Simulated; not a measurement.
# S2CrCu, r2SCAN: a self-consistent calculation at fixed positions

Program: an electronic-structure code (development build), plane waves with its own PAW datasets. The cell is a known structure type with other elements put in, then strained and with its atoms displaced. It was generated, and needn't be a real material.

## Input

Lengths are in Å, energies in eV and positions fractional. Keys for the starting density, mixing and convergence are left out.

```yaml
crystal:
  lattice:
    - [3.645829, 0.049739, 0.047854]
    - [-1.779839, 3.052718, -0.027356]
    - [-1.724212, 0.994014, 6.263446]
  atoms:
    - { symbol: S, position: [0.990967, 0.990143, 0.990265] }
    - { symbol: S, position: [0.063756, 0.821045, 0.360667] }
    - { symbol: Cr, position: [0.703571, 0.205705, 0.199078] }
    - { symbol: Cu, position: [0.262588, 0.78773, 0.746918] }
kpoints:
  mp_grid: { grid: [6, 6, 3], shift: [0.0, 0.0, 0.5] }
magnetization:
  spin_polarized: true
scf:
  occupations: { method: fermi_dirac }
hamiltonian:
  pseudopotentials: { kind: paw }
  xc: r2scan
basis:
  ecutwfc: 500
```

## Result

- Free energy: -11826.1039 eV per cell, -2956.5260 eV per atom (its zero depends on the PAW datasets)
- Energy extrapolated to zero smearing: -11826.0849 eV per cell
- Valence electrons: 45
- k-points at the start of the run: 56
- Spin: collinear
- Total spin moment of the cell: about 3.0 μB

Electrons near each atom are the smooth valence density's integral over a sphere (radii in Å: S 1.32, Cr 1.40, Cu 1.40). The spheres may overlap, only waves up to 11 Å⁻¹ are summed, and the values aren't ionic charges. The spin moments are the program's own, from other spheres that don't overlap.

| Atom | Electrons | Spin moment, μB |
|---|---|---|
| S 1 | 5.57 | -0.06 |
| S 2 | 5.63 | -0.12 |
| Cr 3 | 13.57 | 2.79 |
| Cu 4 | 18.22 | -0.01 |

Long-wave Fourier components of the smooth valence density, as the integral over the cell of the density times exp(-iG·r), in electrons:

| h k l | d, Å | Re | Im |
|---|---|---|---|
| 0 0 1 | 6.287 | 5.33 | 2.33 |
| 0 0 2 | 3.143 | -20.3 | -3.19 |
| 1 0 0 | 3.141 | 1.52 | -6.50 |
| 1 -1 -1 | 3.045 | -0.23 | 7.14 |
| 0 1 0 | 3.038 | 9.87 | 7.73 |
| 1 0 -1 | 2.989 | -22.0 | 4.17 |
| 1 -1 0 | 2.964 | -20.9 | -4.97 |
| 0 1 1 | 2.923 | -18.2 | -4.06 |
| 1 0 1 | 2.660 | 21.0 | 3.43 |
| 0 1 -1 | 2.580 | 21.6 | -4.25 |
| 1 -1 -2 | 2.561 | 20.2 | -3.30 |
| 1 -1 1 | 2.423 | 0.04 | -4.22 |
| 1 0 -2 | 2.403 | -0.48 | 4.01 |
| 0 1 2 | 2.381 | -8.82 | -7.22 |

This state isn't known to be the ground state.
